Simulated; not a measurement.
# CoF3, a composed functional: a self-consistent calculation at fixed positions

Program: an electronic-structure code (development build), plane waves with its own PAW datasets. The cell is a known structure type with other elements put in, at an estimated volume. It was generated, and needn't be a real material.

## Input

Lengths are in Å, energies in eV and positions fractional. Keys for the starting density, mixing and convergence are left out.

```yaml
crystal:
  lattice:
    - [3.712717, 0.0, 0.0]
    - [0.0, 3.712717, 0.0]
    - [0.0, 0.0, 3.712717]
  atoms:
    - { symbol: Co, position: [0.0, 0.0, 0.0], spin: 3.0 }
    - { symbol: F, position: [0.5, 0.0, 0.0] }
    - { symbol: F, position: [0.0, 0.5, 0.0] }
    - { symbol: F, position: [0.0, 0.0, 0.5] }
kpoints:
  mp_grid: { grid: [5, 5, 5], shift: [0, 0, 0] }
magnetization:
  spin_polarized: true
scf:
  occupations: { method: fermi_dirac }
hamiltonian:
  pseudopotentials: { kind: paw }
  xc: { preset: r2scan0, exx: 0.363 }
basis:
  ecutwfc: 500
```

## Result

- Free energy: -7556.7101 eV per cell, -1889.1775 eV per atom (its zero depends on the PAW datasets)
- Energy extrapolated to zero smearing: -7556.7101 eV per cell
- Valence electrons: 38
- k-points at the start of the run: 10
- Spin: collinear
- Total spin moment of the cell: about 4.0 μB

Electrons near each atom are the smooth valence density's integral over a sphere (radii in Å: Co 1.39, F 0.96). The spheres may overlap, only waves up to 11 Å⁻¹ are summed, and the values aren't ionic charges. The spin moments are the program's own, from other spheres that don't overlap.

| Atom | Electrons | Spin moment, μB |
|---|---|---|
| Co 1 | 17.54 | 3.37 |
| F 2 | 6.85 | 0.16 |
| F 3 | 6.86 | 0.13 |
| F 4 | 6.85 | 0.16 |

Long-wave Fourier components of the smooth valence density, as the integral over the cell of the density times exp(-iG·r), in electrons:

| h k l | d, Å | Re | Im |
|---|---|---|---|
| 0 0 1 | 3.713 | 19.2 | 0.00 |
| 0 1 0 | 3.713 | 19.2 | 0.00 |
| 1 0 0 | 3.713 | 19.2 | 0.00 |
| 0 1 1 | 2.625 | 6.16 | 0.00 |
| 0 1 -1 | 2.625 | 6.16 | 0.00 |
| 1 0 1 | 2.625 | 6.29 | 0.00 |
| 1 0 -1 | 2.625 | 6.11 | 0.00 |
| 1 1 0 | 2.625 | 6.16 | 0.00 |
| 1 -1 0 | 2.625 | 6.16 | 0.00 |
| 1 1 1 | 2.143 | -2.97 | 0.00 |
| 1 1 -1 | 2.143 | -3.08 | 0.00 |
| 1 -1 1 | 2.143 | -2.97 | 0.00 |
| 1 -1 -1 | 2.143 | -3.08 | 0.00 |
| 0 0 2 | 1.856 | 20.0 | 0.00 |

This state isn't known to be the ground state. A hybrid can settle in a wrong state on a partly filled d or f shell, so these values are doubtful.
